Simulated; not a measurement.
# SbNiFe, PBE +U with spin-orbit coupling: a self-consistent calculation at fixed positions

Program: an electronic-structure code (development build), plane waves with its own PAW datasets. The cell is a known structure type with other elements put in, then strained and with its atoms displaced. It was generated, and needn't be a real material.

## Input

Lengths are in Å, energies in eV and positions fractional. Keys for the starting density, mixing and convergence are left out.

```yaml
crystal:
  lattice:
    - [0.004975, 2.904168, 2.953623]
    - [2.906917, 0.002266, 2.956332]
    - [2.878702, 2.87866, 0.030482]
  atoms:
    - { symbol: Sb, position: [0.977093, 0.028425, 0.002875] }
    - { symbol: Ni, position: [0.506292, 0.490068, 0.495189], spin: 2, spin_axis: [0.70709, 0.70708, 0.00749] }
    - { symbol: Fe, position: [0.252829, 0.249011, 0.246455], spin: -4, spin_axis: [0.70709, 0.70708, 0.00749] }
kpoints:
  mp_grid: { grid: [5, 5, 5], shift: [0.0, 0.0, 0.5] }
magnetization:
  noncollinear: true
  spin_orbit: true
scf:
  occupations: { method: gaussian, width: 0.0302 }
hamiltonian:
  pseudopotentials: { kind: paw_fr }
  xc: pbe
  hubbard:
    projectors: all-electron-ortho-atomic
    sites:
      - { species: Fe, l: d, u: 2.39, j: 0.51 }
      - { species: Ni, l: d, u: 4.89, j: 0.84 }
basis:
  ecutwfc: 420
```

## Result

- Free energy: -16804.0565 eV per cell, -5601.3522 eV per atom (its zero depends on the PAW datasets)
- Energy extrapolated to zero smearing: -16804.0562 eV per cell
- Valence electrons: 49
- k-points at the start of the run: 125
- Spin: spinor wavefunctions
- Total spin moment of the cell: about (-2.4, -0.8, 1.4) μB

Electrons near each atom are the smooth valence density's integral over a sphere (radii in Å: Sb 1.40, Ni 1.38, Fe 1.40). The spheres may overlap, only waves up to 11 Å⁻¹ are summed, and the values aren't ionic charges. The spin moments are the program's own, under a smooth weight round each atom that overlaps its neighbours', so an atom can show some of a neighbour's spin and they needn't add up to the total.

| Atom | Electrons | Spin moment (x, y, z), μB |
|---|---|---|
| Sb 1 | 13.33 | 0.00, 0.00, 0.00 |
| Ni 2 | 17.67 | -0.33, -0.12, 0.19 |
| Fe 3 | 15.96 | -1.97, -0.70, 1.11 |

Eigenvalues of the Hubbard occupation matrices (spin and orbital together):

- Ni 2 3d: 0.82 0.85 0.86 0.90 0.90 0.92 0.93 0.95 0.95 0.96
- Fe 3 3d: 0.11 0.11 0.48 0.71 0.72 0.90 0.91 0.92 0.98 0.98

Long-wave Fourier components of the smooth valence density, as the integral over the cell of the density times exp(-iG·r), in electrons:

| h k l | d, Å | Re | Im |
|---|---|---|---|
| 1 1 1 | 3.370 | -4.83 | 10.9 |
| 0 1 0 | 3.367 | -4.76 | -14.8 |
| 1 0 0 | 3.363 | -5.03 | -10.2 |
| 0 0 1 | 3.324 | -4.45 | -12.7 |
| 1 1 0 | 2.939 | 10.9 | 0.14 |
| 1 0 1 | 2.890 | 10.8 | 0.90 |
| 0 1 1 | 2.890 | 10.6 | -0.74 |
| 1 2 1 | 2.073 | 25.4 | 0.01 |
| 2 1 1 | 2.071 | 25.6 | 0.64 |
| 1 -1 0 | 2.052 | 25.0 | 0.60 |
| 0 1 -1 | 2.051 | 25.3 | -0.75 |
| 1 0 -1 | 2.049 | 25.2 | -0.12 |
| 1 1 2 | 2.035 | 25.1 | 0.75 |
| 2 2 1 | 1.776 | -4.45 | -8.51 |

A later search on this cell and these settings reached a state 26 meV per atom lower, so the state above isn't the ground state.
